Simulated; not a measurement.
# Ba2N12, PBE: a self-consistent calculation at fixed positions

Program: an electronic-structure code (development build), plane waves with its own PAW datasets. The cell is disordered. It was generated, and needn't be a real material.

## Input

Lengths are in Å, energies in eV and positions fractional. Keys for the starting density, mixing and convergence are left out.

```yaml
crystal:
  lattice:
    - [6.207059, 0.604522, -0.483065]
    - [1.216573, 6.573992, -0.057575]
    - [-0.064085, -0.153308, 5.693831]
  atoms:
    - { symbol: Ba, position: [0.586218, 0.473192, 0.710681] }
    - { symbol: Ba, position: [0.897346, 0.898296, 0.951175] }
    - { symbol: "N", position: [0.99444, 0.540795, 0.505856] }
    - { symbol: "N", position: [0.113991, 0.178711, 0.71255] }
    - { symbol: "N", position: [0.545298, 0.12801, 0.274344] }
    - { symbol: "N", position: [0.74529, 0.587935, 0.231406] }
    - { symbol: "N", position: [0.355442, 0.800022, 0.229103] }
    - { symbol: "N", position: [0.137012, 0.453325, 0.847007] }
    - { symbol: "N", position: [0.623944, 0.845643, 0.438016] }
    - { symbol: "N", position: [0.408292, 0.483097, 0.194588] }
    - { symbol: "N", position: [0.254912, 0.315043, 0.3845] }
    - { symbol: "N", position: [0.041801, 0.132132, 0.368105] }
    - { symbol: "N", position: [0.302894, 0.073602, 0.025979] }
    - { symbol: "N", position: [0.004086, 0.353762, 0.118525] }
kpoints:
  mp_grid: { grid: [3, 3, 3], shift: [0.5, 0.0, 0.5] }
magnetization:
  spin_polarized: false
scf:
  occupations: { method: fermi_dirac }
  lower_state_search: "off"
hamiltonian:
  pseudopotentials: { kind: paw }
  xc: pbe
basis:
  ecutwfc: 420
```

## Result

- Free energy: -16469.1863 eV per cell, -1176.3705 eV per atom (its zero depends on the PAW datasets)
- Energy extrapolated to zero smearing: -16469.0288 eV per cell
- Valence electrons: 80
- k-points at the start of the run: 14
- Spin: not polarised

Electrons near each atom are the smooth valence density's integral over a sphere (radii in Å: Ba 1.40, N 1.02). The spheres may overlap, only waves up to 11 Å⁻¹ are summed, and the values aren't ionic charges.

| Atom | Electrons |
|---|---|
| Ba 1 | 7.29 |
| Ba 2 | 7.29 |
| N 3 | 4.24 |
| N 4 | 4.25 |
| N 5 | 4.24 |
| N 6 | 4.26 |
| N 7 | 4.20 |
| N 8 | 4.28 |
| N 9 | 4.25 |
| N 10 | 4.24 |
| N 11 | 4.23 |
| N 12 | 4.23 |
| N 13 | 4.20 |
| N 14 | 4.23 |

Long-wave Fourier components of the smooth valence density, as its integral over the cell times exp(-iG·r), in electrons:

| h k l | d, Å | Re | Im |
|---|---|---|---|
| 0 1 0 | 6.425 | -6.91 | -7.48 |
| 1 0 0 | 5.990 | 3.44 | -5.29 |
| 0 0 1 | 5.672 | 1.08 | -12.1 |
| 1 1 0 | 5.141 | -11.4 | -7.02 |
| 1 0 -1 | 4.303 | 4.65 | -9.96 |
| 0 1 -1 | 4.279 | 2.50 | 4.19 |
| 0 1 1 | 4.226 | 4.91 | -2.14 |
| 1 1 -1 | 3.975 | 6.87 | -1.46 |
| 1 0 1 | 3.956 | 1.20 | 4.84 |
| 1 -1 0 | 3.883 | 11.4 | 5.04 |
| 1 1 1 | 3.662 | 1.37 | 6.08 |
| 1 -1 -1 | 3.276 | -1.21 | -7.01 |
| 1 2 0 | 3.223 | -1.36 | 2.45 |
| 0 2 0 | 3.213 | 8.02 | 1.52 |

This state isn't known to be the ground state.
